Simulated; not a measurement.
# Ge4Ca2Be4, BLYP: a self-consistent calculation at fixed positions

Program: an electronic-structure code (development build), plane waves with its own PAW datasets. The cell is strained, with displaced atoms. It was generated, and needn't be a real material.

## Input

Lengths are in Å, energies in eV and positions fractional. Keys for the starting density, mixing and convergence are left out.

```yaml
crystal:
  lattice:
    - [4.130904, -0.023007, 0.021932]
    - [-0.023007, 4.089875, 0.051909]
    - [0.05412, 0.128093, 10.2888]
  atoms:
    - { symbol: Ge, position: [0.243249, 0.243121, 0.371186] }
    - { symbol: Ge, position: [0.730514, 0.730958, 0.634939] }
    - { symbol: Ca, position: [0.270031, 0.243564, 0.758453] }
    - { symbol: Ca, position: [0.778685, 0.748078, 0.245756] }
    - { symbol: Be, position: [0.235262, 0.243124, 0.107754] }
    - { symbol: Be, position: [0.762779, 0.751215, 0.888336] }
    - { symbol: Ge, position: [0.762683, 0.24509, 0.002615] }
    - { symbol: Ge, position: [0.245594, 0.751861, 0.993121] }
    - { symbol: Be, position: [0.766639, 0.252427, 0.502904] }
    - { symbol: Be, position: [0.245218, 0.764078, 0.490785] }
kpoints:
  mp_grid: { grid: [4, 5, 2], shift: [0.0, 0.5, 0.5] }
magnetization:
  spin_polarized: false
scf:
  occupations: { method: gaussian, width: 0.1936 }
  lower_state_search: "off"
hamiltonian:
  pseudopotentials: { kind: paw }
  xc: blyp
basis:
  ecutwfc: 420
```

## Result

- Free energy: -21239.3263 eV per cell, -2123.9326 eV per atom (its zero depends on the PAW datasets)
- Energy extrapolated to zero smearing: -21239.3125 eV per cell
- Valence electrons: 84
- k-points at the start of the run: 20
- Spin: not polarised

Electrons near each atom are the smooth valence density's integral over a sphere (radii in Å: Ge 1.40, Ca 1.40, Be 1.31). The spheres may overlap, only waves up to 11 Å⁻¹ are summed, and the values aren't ionic charges.

| Atom | Electrons |
|---|---|
| Ge 1 | 13.10 |
| Ge 2 | 13.04 |
| Ca 3 | 8.48 |
| Ca 4 | 8.47 |
| Be 5 | 1.97 |
| Be 6 | 2.00 |
| Ge 7 | 13.16 |
| Ge 8 | 13.16 |
| Be 9 | 1.72 |
| Be 10 | 1.74 |

Long-wave Fourier components of the smooth valence density, as its integral over the cell times exp(-iG·r), in electrons:

| h k l | d, Å | Re | Im |
|---|---|---|---|
| 0 0 1 | 10.286 | 8.62 | 0.67 |
| 0 0 2 | 5.143 | 9.58 | 1.26 |
| 1 0 0 | 4.130 | 1.03 | -0.18 |
| 0 1 0 | 4.089 | -0.05 | -0.08 |
| 1 0 1 | 3.847 | -1.95 | -3.29 |
| 0 1 1 | 3.833 | -3.69 | -0.84 |
| 1 0 -1 | 3.819 | 5.43 | 3.58 |
| 0 1 -1 | 3.767 | 5.66 | 1.18 |
| 0 0 3 | 3.429 | 33.5 | -0.19 |
| 0 1 2 | 3.241 | 18.8 | 0.80 |
| 1 0 2 | 3.237 | 22.0 | 0.75 |
| 1 0 -2 | 3.204 | -19.9 | -2.28 |
| 0 1 -2 | 3.162 | -17.7 | -2.49 |
| 1 -1 0 | 2.922 | 10.8 | -1.28 |

This state isn't known to be the ground state.
